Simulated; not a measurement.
# Cs2Au2Cl6, PBE: a self-consistent calculation at fixed positions

Program: an electronic-structure code (development build), plane waves with its own PAW datasets. The cell matches entry 1510091 of the Crystallography Open Database, at 1.351 times its volume per atom.

## Input

Lengths are in Å, energies in eV and positions fractional. Keys for the starting density, mixing and convergence are left out.

```yaml
crystal:
  lattice:
    - [0.0, 5.272863, 5.272863]
    - [5.272863, 0.0, 5.272863]
    - [5.272863, 5.272863, 0.0]
  atoms:
    - { symbol: Cs, position: [0.25, 0.25, 0.25] }
    - { symbol: Cs, position: [0.75, 0.75, 0.75] }
    - { symbol: Au, position: [0.0, 0.0, 0.0] }
    - { symbol: Au, position: [0.5, 0.5, 0.5] }
    - { symbol: Cl, position: [0.76, 0.24, 0.24] }
    - { symbol: Cl, position: [0.24, 0.76, 0.76] }
    - { symbol: Cl, position: [0.24, 0.76, 0.24] }
    - { symbol: Cl, position: [0.76, 0.24, 0.76] }
    - { symbol: Cl, position: [0.24, 0.24, 0.76] }
    - { symbol: Cl, position: [0.76, 0.76, 0.24] }
kpoints:
  mp_grid: { grid: [3, 3, 3], shift: [0.0, 0.0, 0.0] }
magnetization:
  spin_polarized: false
scf:
  occupations: { method: fermi_dirac }
  lower_state_search: "off"
hamiltonian:
  pseudopotentials: { kind: paw }
  xc: pbe
basis:
  ecutwfc: 420
```

## Result

- Free energy: -44126.8662 eV per cell, -4412.6866 eV per atom (its zero depends on the PAW datasets)
- Energy extrapolated to zero smearing: -44126.7996 eV per cell
- Valence electrons: 98
- k-points at the start of the run: 4
- Spin: not polarised

Electrons near each atom are the smooth valence density's integral over a sphere (radii in Å: Cs 1.40, Au 1.40, Cl 1.28). The spheres may overlap, only waves up to 11 Å⁻¹ are summed, and the values aren't ionic charges.

| Atom | Electrons |
|---|---|
| Cs 1 | 6.68 |
| Cs 2 | 6.68 |
| Au 3 | 17.70 |
| Au 4 | 17.52 |
| Cl 5 | 6.17 |
| Cl 6 | 6.17 |
| Cl 7 | 6.17 |
| Cl 8 | 6.17 |
| Cl 9 | 6.17 |
| Cl 10 | 6.17 |

Long-wave Fourier components of the smooth valence density, as the integral over the cell of the density times exp(-iG·r), in electrons:

| h k l | d, Å | Re | Im |
|---|---|---|---|
| 0 0 1 | 6.089 | 2.20 | 0.00 |
| 0 1 0 | 6.089 | 2.20 | 0.00 |
| 1 0 0 | 6.089 | 2.20 | 0.00 |
| 1 1 1 | 6.089 | 2.20 | 0.00 |
| 0 1 1 | 5.273 | 31.1 | 0.00 |
| 1 0 1 | 5.273 | 31.1 | 0.00 |
| 1 1 0 | 5.273 | 31.1 | 0.00 |
| 1 2 1 | 3.728 | 26.8 | 0.00 |
| 2 1 1 | 3.728 | 26.8 | 0.00 |
| 0 1 -1 | 3.728 | 26.8 | 0.00 |
| 1 0 -1 | 3.728 | 26.8 | 0.00 |
| 1 1 2 | 3.728 | 26.8 | 0.00 |
| 1 -1 0 | 3.728 | 26.8 | 0.00 |
| 0 1 2 | 3.180 | -0.55 | 0.00 |

This state isn't known to be the ground state.
